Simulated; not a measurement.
# Al4Th2, a composed functional: a self-consistent calculation at fixed positions

Program: an electronic-structure code (development build), plane waves with its own PAW datasets. The cell is strained, with displaced atoms. It was generated, and needn't be a real material.

## Input

Lengths are in Å, energies in eV and positions fractional. Keys for the starting density, mixing and convergence are left out.

```yaml
crystal:
  lattice:
    - [4.35761, 0.014726, -0.014054]
    - [-2.179382, 3.722798, 4.112012]
    - [2.152722, -3.781878, 4.151902]
  atoms:
    - { symbol: Al, position: [0.326945, 0.086627, 0.428919] }
    - { symbol: Al, position: [0.313227, 0.576702, 0.922419] }
    - { symbol: Al, position: [0.664097, 0.398241, 0.065096] }
    - { symbol: Al, position: [0.659412, 0.954823, 0.583862] }
    - { symbol: Th, position: [0.955651, 0.009633, 0.013414] }
    - { symbol: Th, position: [0.994401, 0.48478, 0.501478] }
kpoints:
  mp_grid: { grid: [3, 2, 2], shift: [0, 0, 0] }
magnetization:
  spin_polarized: false
scf:
  occupations: { method: fermi_dirac }
hamiltonian:
  pseudopotentials: { kind: paw }
  xc: { exchange: pbe, correlation: pbe, exx: { coeff: 0.056 } }
basis:
  ecutwfc: 420
```

## Result

The hybrid ran on the mesh above. Its free energy and density were then corrected to a 5×3×3 mesh, by adding the change that a PBE run showed between the two meshes.

- Free energy: -28619.4222 eV per cell, -4769.9037 eV per atom (its zero depends on the PAW datasets)
- Valence electrons: 36
- k-points at the start of the run: 8
- Spin: not polarised

Electrons near each atom are the smooth valence density's integral over a sphere (radii in Å: Al 1.40, Th 1.40). The spheres may overlap, only waves up to 11 Å⁻¹ are summed, and the values aren't ionic charges.

| Atom | Electrons |
|---|---|
| Al 1 | 2.39 |
| Al 2 | 2.27 |
| Al 3 | 2.35 |
| Al 4 | 2.36 |
| Th 5 | 8.51 |
| Th 6 | 8.50 |

Long-wave Fourier components of the smooth valence density, as the integral over the cell of the density times exp(-iG·r), in electrons:

| h k l | d, Å | Re | Im |
|---|---|---|---|
| 0 0 1 | 5.601 | 0.03 | -0.36 |
| 0 1 0 | 5.522 | 0.27 | -2.07 |
| 0 1 1 | 4.132 | 7.41 | -0.23 |
| 1 -1 0 | 3.865 | -0.83 | 2.26 |
| 1 0 1 | 3.844 | -0.03 | 0.96 |
| 1 0 0 | 3.781 | 8.85 | 1.64 |
| 0 1 -1 | 3.759 | 8.48 | 0.81 |
| 1 -1 1 | 3.759 | 8.97 | 0.88 |
| 1 -1 -1 | 2.807 | 6.75 | 1.21 |
| 0 0 2 | 2.801 | 7.21 | -0.59 |
| 1 0 2 | 2.783 | 6.79 | 0.43 |
| 1 -2 0 | 2.778 | 6.48 | 0.73 |
| 1 1 1 | 2.772 | 6.77 | 0.81 |
| 0 2 0 | 2.761 | 6.72 | 0.12 |

This state isn't known to be the ground state.
